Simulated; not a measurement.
# Al2O2Be2, r2SCAN: a self-consistent calculation at fixed positions

Program: an electronic-structure code (development build), plane waves with its own PAW datasets. The cell is a known structure type with other elements put in, at an estimated volume, with no exact symmetry. It was generated, and needn't be a real material.

## Input

Lengths are in Å, energies in eV and positions fractional. Keys for the starting density, mixing and convergence are left out.

```yaml
crystal:
  lattice:
    - [3.08959966, 0.02071422, 0.0153639]
    - [0.02065696, 3.07439371, 0.02372599]
    - [0.03255401, 0.05040847, 6.67486768]
  atoms:
    - { symbol: Al, position: [0.055139, 0.53743, 0.078808] }
    - { symbol: Al, position: [0.473831, 0.039469, 0.907358] }
    - { symbol: O, position: [0.026243, 0.954665, 0.898278] }
    - { symbol: O, position: [0.507382, 0.484382, 0.057992] }
    - { symbol: Be, position: [0.916791, 0.964895, 0.300034] }
    - { symbol: Be, position: [0.516798, 0.47265, 0.693415] }
kpoints:
  mp_grid: { grid: [6, 6, 3], shift: [0.5, 0.0, 0.0] }
magnetization:
  spin_polarized: false
scf:
  occupations: { method: gaussian, width: 0.013 }
  lower_state_search: "off"
hamiltonian:
  pseudopotentials: { kind: paw }
  xc: r2scan
basis:
  ecutwfc: 500
```

## Result

- Free energy: -2392.7768 eV per cell, -398.7961 eV per atom (its zero depends on the PAW datasets)
- Energy extrapolated to zero smearing: -2392.7767 eV per cell
- Valence electrons: 22
- k-points at the start of the run: 54
- Spin: not polarised

Electrons near each atom are the smooth valence density's integral over a sphere (radii in Å: Al 1.40, O 0.95, Be 1.31). The spheres may overlap, only waves up to 11 Å⁻¹ are summed, and the values aren't ionic charges.

| Atom | Electrons |
|---|---|
| Al 1 | 6.54 |
| Al 2 | 6.81 |
| O 3 | 6.25 |
| O 4 | 6.30 |
| Be 5 | 1.75 |
| Be 6 | 1.81 |

Long-wave Fourier components of the smooth valence density, as its integral over the cell times exp(-iG·r), in electrons:

| h k l | d, Å | Re | Im |
|---|---|---|---|
| 0 0 1 | 6.674 | 12.4 | 1.47 |
| 0 0 2 | 3.337 | 4.23 | 1.39 |
| 1 0 0 | 3.089 | -0.13 | -0.64 |
| 0 1 0 | 3.074 | -0.13 | 0.82 |
| 1 0 1 | 2.814 | 0.04 | 1.84 |
| 0 1 1 | 2.808 | -1.18 | 4.40 |
| 1 0 -1 | 2.793 | -1.12 | -3.31 |
| 0 1 -1 | 2.776 | -0.14 | -3.18 |
| 0 1 2 | 2.278 | -2.90 | 5.86 |
| 1 0 2 | 2.278 | -0.99 | 5.60 |
| 1 0 -2 | 2.256 | -2.38 | -5.82 |
| 0 1 -2 | 2.244 | -0.60 | -5.52 |
| 0 0 3 | 2.225 | 0.38 | 0.20 |
| 1 1 0 | 2.194 | 7.38 | 0.79 |

This state isn't known to be the ground state.
